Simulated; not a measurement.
# Ba2ErO6Re, r2SCAN: a self-consistent calculation at fixed positions

Program: an electronic-structure code (development build), plane waves with its own PAW datasets. The cell is a known structure type with other elements put in, at an estimated volume. It was generated, and needn't be a real material.

## Input

Lengths are in Å, energies in eV and positions fractional. Keys for the starting density, mixing and convergence are left out.

```yaml
crystal:
  lattice:
    - [0.0, 4.117683, 4.117683]
    - [4.117683, 0.0, 4.117683]
    - [4.117683, 4.117683, 0.0]
  atoms:
    - { symbol: Ba, position: [0.25, 0.25, 0.25] }
    - { symbol: Ba, position: [0.75, 0.75, 0.75] }
    - { symbol: Er, position: [0.5, 0.5, 0.5] }
    - { symbol: O, position: [0.75, 0.25, 0.25] }
    - { symbol: O, position: [0.25, 0.75, 0.25] }
    - { symbol: O, position: [0.25, 0.75, 0.75] }
    - { symbol: O, position: [0.75, 0.25, 0.75] }
    - { symbol: O, position: [0.25, 0.25, 0.75] }
    - { symbol: O, position: [0.75, 0.75, 0.25] }
    - { symbol: Re, position: [0.0, 0.0, 0.0] }
kpoints:
  mp_grid: { grid: [4, 4, 4], shift: [0.0, 0.0, 0.0] }
magnetization:
  spin_polarized: false
scf:
  occupations: { method: gaussian, width: 0.2574 }
  lower_state_search: standard
hamiltonian:
  pseudopotentials: { kind: paw }
  xc: r2scan
basis:
  ecutwfc: 500
```

## Result

- Free energy: -38328.8133 eV per cell, -3832.8813 eV per atom (its zero depends on the PAW datasets)
- Energy extrapolated to zero smearing: -38328.6064 eV per cell
- Valence electrons: 93
- k-points at the start of the run: 36 (the crystal's symmetry wasn't imposed)
- Spin: not polarised

Electrons near each atom are the smooth valence density's integral over a sphere (radii in Å: Ba 1.40, Er 1.40, O 0.95, Re 1.40). The spheres may overlap, only waves up to 11 Å⁻¹ are summed, and the values aren't ionic charges.

| Atom | Electrons |
|---|---|
| Ba 1 | 7.39 |
| Ba 2 | 7.39 |
| Er 3 | 20.90 |
| O 4 | 5.74 |
| O 5 | 5.74 |
| O 6 | 5.74 |
| O 7 | 5.74 |
| O 8 | 5.74 |
| O 9 | 5.74 |
| Re 10 | 13.77 |

Long-wave Fourier components of the smooth valence density, as its integral over the cell times exp(-iG·r), in electrons:

| h k l | d, Å | Re | Im |
|---|---|---|---|
| 0 0 1 | 4.755 | -6.81 | 0.00 |
| 0 1 0 | 4.755 | -6.83 | 0.00 |
| 1 0 0 | 4.755 | -6.81 | 0.00 |
| 1 1 1 | 4.755 | -6.81 | 0.00 |
| 0 1 1 | 4.118 | 27.3 | 0.00 |
| 1 0 1 | 4.118 | 27.3 | 0.00 |
| 1 1 0 | 4.118 | 27.3 | 0.00 |
| 1 2 1 | 2.912 | 19.6 | 0.00 |
| 2 1 1 | 2.912 | 19.6 | 0.00 |
| 0 1 -1 | 2.912 | 19.6 | 0.00 |
| 1 0 -1 | 2.912 | 19.6 | 0.00 |
| 1 1 2 | 2.912 | 19.6 | 0.00 |
| 1 -1 0 | 2.912 | 19.6 | 0.00 |
| 0 1 2 | 2.483 | -6.16 | 0.00 |

This state isn't known to be the ground state.
